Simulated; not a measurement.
# AsSc, PBE: a self-consistent calculation at fixed positions

Program: an electronic-structure code (development build), plane waves with its own PAW datasets. The cell is a known structure type with other elements put in, at an estimated volume. It was generated, and needn't be a real material.

## Input

Lengths are in Å, energies in eV and positions fractional. Keys for the starting density, mixing and convergence are left out.

```yaml
crystal:
  lattice:
    - [0.0, 2.785132, 2.785132]
    - [2.785132, 0.0, 2.785132]
    - [2.785132, 2.785132, 0.0]
  atoms:
    - { symbol: As, position: [0.5, 0.5, 0.5] }
    - { symbol: Sc, position: [0.0, 0.0, 0.0] }
kpoints:
  mp_grid: { grid: [6, 6, 6], shift: [0.0, 0.0, 0.0] }
magnetization:
  spin_polarized: false
scf:
  occupations: { method: gaussian, width: 0.0127 }
  lower_state_search: "off"
hamiltonian:
  pseudopotentials: { kind: paw }
  xc: pbe
basis:
  ecutwfc: 420
```

## Result

- Free energy: -6994.6804 eV per cell, -3497.3402 eV per atom (its zero depends on the PAW datasets)
- Energy extrapolated to zero smearing: -6994.6804 eV per cell
- Valence electrons: 26
- k-points at the start of the run: 16
- Spin: not polarised

Electrons near each atom are the smooth valence density's integral over a sphere (radii in Å: As 1.40, Sc 1.40). The spheres may overlap, only waves up to 11 Å⁻¹ are summed, and the values aren't ionic charges.

| Atom | Electrons |
|---|---|
| As 1 | 14.21 |
| Sc 2 | 9.47 |

Long-wave Fourier components of the smooth valence density, as its integral over the cell times exp(-iG·r), in electrons:

| h k l | d, Å | Re | Im |
|---|---|---|---|
| 0 1 0 | 3.216 | -3.94 | 0.00 |
| 1 0 0 | 3.216 | -3.94 | 0.00 |
| 1 1 1 | 3.216 | -3.94 | 0.00 |
| 0 0 1 | 3.216 | -3.94 | 0.00 |
| 0 1 1 | 2.785 | 15.4 | 0.00 |
| 1 0 1 | 2.785 | 15.4 | 0.00 |
| 1 1 0 | 2.785 | 15.4 | 0.00 |
| 1 2 1 | 1.969 | 11.0 | 0.00 |
| 2 1 1 | 1.969 | 11.0 | 0.00 |
| 0 1 -1 | 1.969 | 11.0 | 0.00 |
| 1 0 -1 | 1.969 | 11.0 | 0.00 |
| 1 1 2 | 1.969 | 11.0 | 0.00 |
| 1 -1 0 | 1.969 | 11.0 | 0.00 |
| 0 2 1 | 1.679 | -2.73 | 0.00 |

This state isn't known to be the ground state.
